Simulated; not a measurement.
# Ir2Co4, r2SCANh: a self-consistent calculation at fixed positions

Program: an electronic-structure code (development build), plane waves with its own PAW datasets. The cell is a known structure type with other elements put in, then strained and with its atoms displaced. It was generated, and needn't be a real material.

## Input

Lengths are in Å, energies in eV and positions fractional. Keys for the starting density, mixing and convergence are left out.

```yaml
crystal:
  lattice:
    - [5.162002, -0.066208, 0.022891]
    - [-0.040596, 3.213199, 0.048255]
    - [0.01992, 0.068484, 4.504935]
  atoms:
    - { symbol: Ir, position: [0.989285, 0.969246, 0.139635] }
    - { symbol: Ir, position: [0.528821, 0.510648, 0.853003] }
    - { symbol: Co, position: [0.813703, 0.000948, 0.638958] }
    - { symbol: Co, position: [0.190056, 0.984178, 0.639205] }
    - { symbol: Co, position: [0.3202, 0.473701, 0.377749] }
    - { symbol: Co, position: [0.707472, 0.515838, 0.369582] }
kpoints:
  mp_grid: { grid: [2, 4, 3], shift: [0, 0, 0] }
magnetization:
  spin_polarized: false
scf:
  occupations: { method: fermi_dirac }
hamiltonian:
  pseudopotentials: { kind: paw }
  xc: r2scanh
basis:
  ecutwfc: 500
```

## Result

The hybrid ran on the mesh above. Its free energy and density were then corrected to a 4×6×4 mesh, by adding the change that an r2SCAN run showed between the two meshes.

- Free energy: -44406.9882 eV per cell, -7401.1647 eV per atom (its zero depends on the PAW datasets)
- Valence electrons: 102
- k-points at the start of the run: 14
- Spin: not polarised

Electrons near each atom are the smooth valence density's integral over a sphere (radii in Å: Ir 1.40, Co 1.39). The spheres may overlap, only waves up to 11 Å⁻¹ are summed, and the values aren't ionic charges.

| Atom | Electrons |
|---|---|
| Ir 1 | 16.20 |
| Ir 2 | 16.21 |
| Co 3 | 18.28 |
| Co 4 | 17.95 |
| Co 5 | 17.81 |
| Co 6 | 18.18 |

Long-wave Fourier components of the smooth valence density, as its integral over the cell times exp(-iG·r), in electrons:

| h k l | d, Å | Re | Im |
|---|---|---|---|
| 1 0 0 | 5.161 | 1.20 | 4.25 |
| 0 0 1 | 4.503 | -23.1 | 1.98 |
| 1 0 1 | 3.409 | 0.62 | -1.32 |
| 1 0 -1 | 3.377 | 0.41 | 4.55 |
| 0 1 0 | 3.211 | 0.01 | 3.13 |
| 1 -1 0 | 2.758 | 37.2 | -3.99 |
| 1 1 0 | 2.696 | 32.5 | 0.18 |
| 0 1 1 | 2.653 | 1.00 | 22.4 |
| 2 0 0 | 2.580 | -17.7 | 1.58 |
| 0 1 -1 | 2.578 | 2.00 | -19.7 |
| 1 -1 -1 | 2.375 | -1.72 | 1.09 |
| 1 1 1 | 2.345 | 1.58 | 3.67 |
| 1 -1 1 | 2.330 | -3.69 | -1.75 |
| 1 1 -1 | 2.283 | -2.73 | -4.17 |

This state isn't known to be the ground state.
